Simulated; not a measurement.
# RbP3Zn4, PBEsol: a self-consistent calculation at fixed positions

Program: an electronic-structure code (development build), plane waves with its own PAW datasets. The cell is a known structure type with other elements put in, then strained and with its atoms displaced. It was generated, and needn't be a real material.

## Input

Lengths are in Å, energies in eV and positions fractional. Keys for the starting density, mixing and convergence are left out.

```yaml
crystal:
  lattice:
    - [4.055241, -0.060256, 0.016955]
    - [-0.060256, 4.043055, -0.033723]
    - [0.042882, -0.085293, 10.606804]
  atoms:
    - { symbol: Rb, position: [0.997855, 0.011064, 0.501842] }
    - { symbol: P, position: [0.495303, 0.493883, 0.280565] }
    - { symbol: P, position: [0.492775, 0.520538, 0.722932] }
    - { symbol: P, position: [0.995298, 0.006251, 0.003375] }
    - { symbol: Zn, position: [0.002815, 0.480943, 0.154636] }
    - { symbol: Zn, position: [0.504948, 0.993342, 0.152987] }
    - { symbol: Zn, position: [0.980807, 0.483212, 0.842165] }
    - { symbol: Zn, position: [0.500106, 0.997397, 0.846825] }
kpoints:
  mp_grid: { grid: [5, 5, 2], shift: [0.5, 0.0, 0.5] }
magnetization:
  spin_polarized: false
scf:
  occupations: { method: fermi_dirac }
  lower_state_search: "off"
hamiltonian:
  pseudopotentials: { kind: paw }
  xc: pbesol
basis:
  ecutwfc: 420
```

## Result

- Free energy: -18562.8846 eV per cell, -2320.3606 eV per atom (its zero depends on the PAW datasets)
- Energy extrapolated to zero smearing: -18562.8826 eV per cell
- Valence electrons: 72
- k-points at the start of the run: 25
- Spin: not polarised

Electrons near each atom are the smooth valence density's integral over a sphere (radii in Å: Rb 1.40, P 1.39, Zn 1.40). The spheres may overlap, only waves up to 11 Å⁻¹ are summed, and the values aren't ionic charges.

| Atom | Electrons |
|---|---|
| Rb 1 | 7.45 |
| P 2 | 4.50 |
| P 3 | 4.53 |
| P 4 | 4.60 |
| Zn 5 | 11.31 |
| Zn 6 | 11.30 |
| Zn 7 | 11.31 |
| Zn 8 | 11.32 |

Long-wave Fourier components of the smooth valence density, as its integral over the cell times exp(-iG·r), in electrons:

| h k l | d, Å | Re | Im |
|---|---|---|---|
| 0 0 1 | 10.605 | 20.8 | 0.14 |
| 0 0 2 | 5.303 | -11.9 | -0.32 |
| 1 0 0 | 4.054 | 2.49 | 1.24 |
| 0 1 0 | 4.041 | 2.67 | -1.85 |
| 0 1 -1 | 3.797 | -0.92 | -0.56 |
| 1 0 1 | 3.797 | -2.80 | 0.78 |
| 1 0 -1 | 3.777 | -1.18 | 0.71 |
| 0 1 1 | 3.756 | -1.63 | -0.73 |
| 0 0 3 | 3.535 | -35.5 | -0.63 |
| 0 1 -2 | 3.240 | 11.0 | 0.15 |
| 1 0 2 | 3.233 | 9.06 | -0.66 |
| 1 0 -2 | 3.208 | 10.6 | 0.27 |
| 0 1 2 | 3.189 | 11.0 | -0.16 |
| 1 -1 0 | 2.905 | -23.9 | 2.50 |

This state isn't known to be the ground state.
